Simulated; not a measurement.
# Ba2CaMoO6, r2SCAN with spin-orbit coupling: a self-consistent calculation at fixed positions

Program: an electronic-structure code (development build), plane waves with its own PAW datasets. The cell is strained, with displaced atoms. It was generated, and needn't be a real material.

## Input

Lengths are in Å, energies in eV and positions fractional. Keys for the starting density, mixing and convergence are left out.

```yaml
crystal:
  lattice:
    - [0.115166, 4.063371, 4.388965]
    - [4.506524, -0.025759, 4.529891]
    - [4.474435, 4.172206, 0.00633]
  atoms:
    - { symbol: Ba, position: [0.192926, 0.308677, 0.247401] }
    - { symbol: Ba, position: [0.795721, 0.745399, 0.717532] }
    - { symbol: Ca, position: [0.008868, 0.99517, 0.020775] }
    - { symbol: Mo, position: [0.478767, 0.484077, 0.555193] }
    - { symbol: O, position: [0.736187, 0.283903, 0.291536] }
    - { symbol: O, position: [0.294074, 0.742611, 0.27829] }
    - { symbol: O, position: [0.241571, 0.750845, 0.746276] }
    - { symbol: O, position: [0.696713, 0.277363, 0.736552] }
    - { symbol: O, position: [0.258695, 0.318698, 0.691434] }
    - { symbol: O, position: [0.716466, 0.708266, 0.276066] }
kpoints:
  mp_grid: { grid: [4, 4, 4], shift: [0.5, 0.0, 0.5] }
magnetization:
  noncollinear: true
  spin_orbit: true
scf:
  occupations: { method: fermi_dirac }
hamiltonian:
  pseudopotentials: { kind: paw_fr }
  xc: r2scan
basis:
  ecutwfc: 500
```

## Result

- Free energy: -22107.1773 eV per cell, -2210.7177 eV per atom (its zero depends on the PAW datasets)
- Energy extrapolated to zero smearing: -22107.1772 eV per cell
- Valence electrons: 80
- k-points at the start of the run: 32
- Spin: spinor wavefunctions, with every site's spin moment under 0.01 μB

Electrons near each atom are the smooth valence density's integral over a sphere (radii in Å: Ba 1.40, Ca 1.40, Mo 1.40, O 0.95). The spheres may overlap, only waves up to 11 Å⁻¹ are summed, and the values aren't ionic charges.

| Atom | Electrons |
|---|---|
| Ba 1 | 7.35 |
| Ba 2 | 7.33 |
| Ca 3 | 8.53 |
| Mo 4 | 14.32 |
| O 5 | 5.66 |
| O 6 | 5.72 |
| O 7 | 5.67 |
| O 8 | 5.94 |
| O 9 | 5.83 |
| O 10 | 5.65 |

Long-wave Fourier components of the smooth valence density, as its integral over the cell times exp(-iG·r), in electrons:

| h k l | d, Å | Re | Im |
|---|---|---|---|
| 0 1 0 | 5.074 | -11.6 | 0.38 |
| 0 0 1 | 5.035 | -9.56 | 2.08 |
| 1 1 1 | 5.033 | -11.9 | 0.46 |
| 1 0 0 | 4.863 | -3.81 | -1.88 |
| 1 1 0 | 4.453 | 17.5 | 2.93 |
| 0 1 1 | 4.430 | 17.1 | -1.10 |
| 1 0 1 | 4.129 | 17.2 | -3.32 |
| 1 2 1 | 3.195 | 13.5 | -1.32 |
| 1 0 -1 | 3.089 | 10.5 | 2.64 |
| 0 1 -1 | 3.077 | 12.2 | 3.92 |
| 1 1 2 | 3.051 | 11.8 | 0.84 |
| 1 -1 0 | 2.990 | 10.3 | 0.00 |
| 2 1 1 | 2.981 | 12.3 | -2.83 |
| 1 2 0 | 2.709 | 4.64 | -2.80 |

This state isn't known to be the ground state.
